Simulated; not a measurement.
# K2Al2B2O8, r2SCAN: a self-consistent calculation at fixed positions

Program: an electronic-structure code (development build), plane waves with its own PAW datasets. The cell is a known structure type with other elements put in, at an estimated volume. It was generated, and needn't be a real material.

## Input

Lengths are in Å, energies in eV and positions fractional. Keys for the starting density, mixing and convergence are left out.

```yaml
crystal:
  lattice:
    - [5.027284, 0.0, 0.0]
    - [-2.513642, 4.353758, 0.0]
    - [0.0, 0.0, 8.467773]
  atoms:
    - { symbol: K, position: [0.0, 0.0, 0.2435] }
    - { symbol: K, position: [0.0, 0.0, 0.7435] }
    - { symbol: Al, position: [0.33333, 0.66667, 0.0486] }
    - { symbol: Al, position: [0.66666, 0.33333, 0.5486] }
    - { symbol: B, position: [0.33333, 0.66667, 0.43] }
    - { symbol: B, position: [0.66666, 0.33333, 0.93] }
    - { symbol: O, position: [0.3831, 0.9864, 0.4895] }
    - { symbol: O, position: [0.3967, 0.3831, 0.9895] }
    - { symbol: O, position: [0.0136, 0.3967, 0.4895] }
    - { symbol: O, position: [0.6169, 0.0136, 0.9895] }
    - { symbol: O, position: [0.6033, 0.6169, 0.4895] }
    - { symbol: O, position: [0.9864, 0.6033, 0.9895] }
    - { symbol: O, position: [0.33333, 0.66667, 0.25] }
    - { symbol: O, position: [0.66666, 0.33333, 0.75] }
kpoints:
  mp_grid: { grid: [4, 4, 2], shift: [0.0, 0.0, 0.0] }
magnetization:
  spin_polarized: false
scf:
  occupations: { method: gaussian, width: 0.0344 }
  lower_state_search: "off"
hamiltonian:
  pseudopotentials: { kind: paw }
  xc: r2scan
basis:
  ecutwfc: 500
```

## Result

- Free energy: -9038.6136 eV per cell, -645.6153 eV per atom (its zero depends on the PAW datasets)
- Energy extrapolated to zero smearing: -9038.6122 eV per cell
- Valence electrons: 78
- k-points at the start of the run: 8
- Spin: not polarised

Electrons near each atom are the smooth valence density's integral over a sphere (radii in Å: K 1.40, Al 1.40, B 1.15, O 0.95). The spheres may overlap, only waves up to 11 Å⁻¹ are summed, and the values aren't ionic charges.

| Atom | Electrons |
|---|---|
| K 1 | 7.84 |
| K 2 | 7.84 |
| Al 3 | 5.36 |
| Al 4 | 5.36 |
| B 5 | 3.92 |
| B 6 | 3.92 |
| O 7 | 5.81 |
| O 8 | 5.81 |
| O 9 | 5.81 |
| O 10 | 5.81 |
| O 11 | 5.81 |
| O 12 | 5.81 |
| O 13 | 5.82 |
| O 14 | 5.82 |

Long-wave Fourier components of the smooth valence density, as its integral over the cell times exp(-iG·r), in electrons:

| h k l | d, Å | Re | Im |
|---|---|---|---|
| 0 1 0 | 4.354 | -0.92 | 0.00 |
| 1 0 0 | 4.354 | -0.92 | 0.00 |
| 1 -1 0 | 4.354 | -0.92 | 0.00 |
| 0 0 2 | 4.234 | 12.3 | 4.43 |
| 0 1 1 | 3.872 | 10.6 | -2.35 |
| 0 1 -1 | 3.872 | -10.6 | -2.35 |
| 1 0 1 | 3.872 | -10.6 | 2.35 |
| 1 0 -1 | 3.872 | 10.6 | 2.35 |
| 1 -1 1 | 3.872 | 10.6 | -2.35 |
| 1 -1 -1 | 3.872 | -10.6 | -2.35 |
| 0 1 2 | 3.035 | -11.6 | -2.01 |
| 0 1 -2 | 3.035 | -11.6 | 2.01 |
| 1 0 2 | 3.035 | -11.6 | -2.01 |
| 1 0 -2 | 3.035 | -11.6 | 2.01 |

This state isn't known to be the ground state.
